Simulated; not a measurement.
# CaP3Ti4, r2SCAN: a self-consistent calculation at fixed positions

Program: an electronic-structure code (development build), plane waves with its own PAW datasets. The cell is a known structure type with other elements put in, at an estimated volume. It was generated, and needn't be a real material.

## Input

Lengths are in Å, energies in eV and positions fractional. Keys for the starting density, mixing and convergence are left out.

```yaml
crystal:
  lattice:
    - [3.968111, 0.0, 0.0]
    - [0.0, 3.968111, 0.0]
    - [0.0, 0.0, 10.036204]
  atoms:
    - { symbol: Ca, position: [0.0, 0.0, 0.5] }
    - { symbol: P, position: [0.5, 0.5, 0.27771] }
    - { symbol: P, position: [0.5, 0.5, 0.72229] }
    - { symbol: P, position: [0.0, 0.0, 0.0] }
    - { symbol: Ti, position: [0.0, 0.5, 0.15339] }
    - { symbol: Ti, position: [0.5, 0.0, 0.15339] }
    - { symbol: Ti, position: [0.0, 0.5, 0.84661] }
    - { symbol: Ti, position: [0.5, 0.0, 0.84661] }
kpoints:
  mp_grid: { grid: [5, 5, 2], shift: [0.0, 0.0, 0.5] }
magnetization:
  spin_polarized: true
  magnetic_field: 6.28
scf:
  occupations: { method: fermi_dirac }
hamiltonian:
  pseudopotentials: { kind: paw }
  xc: r2scan
basis:
  ecutwfc: 500
```

## Result

- Free energy: -14123.3366 eV per cell, -1765.4171 eV per atom (its zero depends on the PAW datasets)
- Energy extrapolated to zero smearing: -14123.2338 eV per cell
- Valence electrons: 73
- k-points at the start of the run: 6
- Spin: collinear, with every site's spin moment under 0.01 μB

Electrons near each atom are the smooth valence density's integral over a sphere (radii in Å: Ca 1.40, P 1.39, Ti 1.40). The spheres may overlap, only waves up to 11 Å⁻¹ are summed, and the values aren't ionic charges.

| Atom | Electrons |
|---|---|
| Ca 1 | 8.24 |
| P 2 | 4.95 |
| P 3 | 4.95 |
| P 4 | 5.09 |
| Ti 5 | 11.27 |
| Ti 6 | 11.27 |
| Ti 7 | 11.27 |
| Ti 8 | 11.27 |

Long-wave Fourier components of the smooth valence density, as its integral over the cell times exp(-iG·r), in electrons:

| h k l | d, Å | Re | Im |
|---|---|---|---|
| 0 0 1 | 10.036 | 19.7 | 0.00 |
| 0 0 2 | 5.018 | -9.49 | 0.00 |
| 0 1 0 | 3.968 | 3.84 | 0.00 |
| 1 0 0 | 3.968 | 3.84 | 0.00 |
| 0 1 1 | 3.690 | -2.88 | 0.00 |
| 0 1 -1 | 3.690 | -2.88 | 0.00 |
| 1 0 1 | 3.690 | -2.88 | 0.00 |
| 1 0 -1 | 3.690 | -2.88 | 0.00 |
| 0 0 3 | 3.345 | -32.3 | 0.00 |
| 0 1 2 | 3.113 | 11.3 | 0.00 |
| 0 1 -2 | 3.113 | 11.3 | 0.00 |
| 1 0 2 | 3.113 | 11.3 | 0.00 |
| 1 0 -2 | 3.113 | 11.3 | 0.00 |
| 1 1 0 | 2.806 | -17.5 | 0.00 |

This state isn't known to be the ground state.
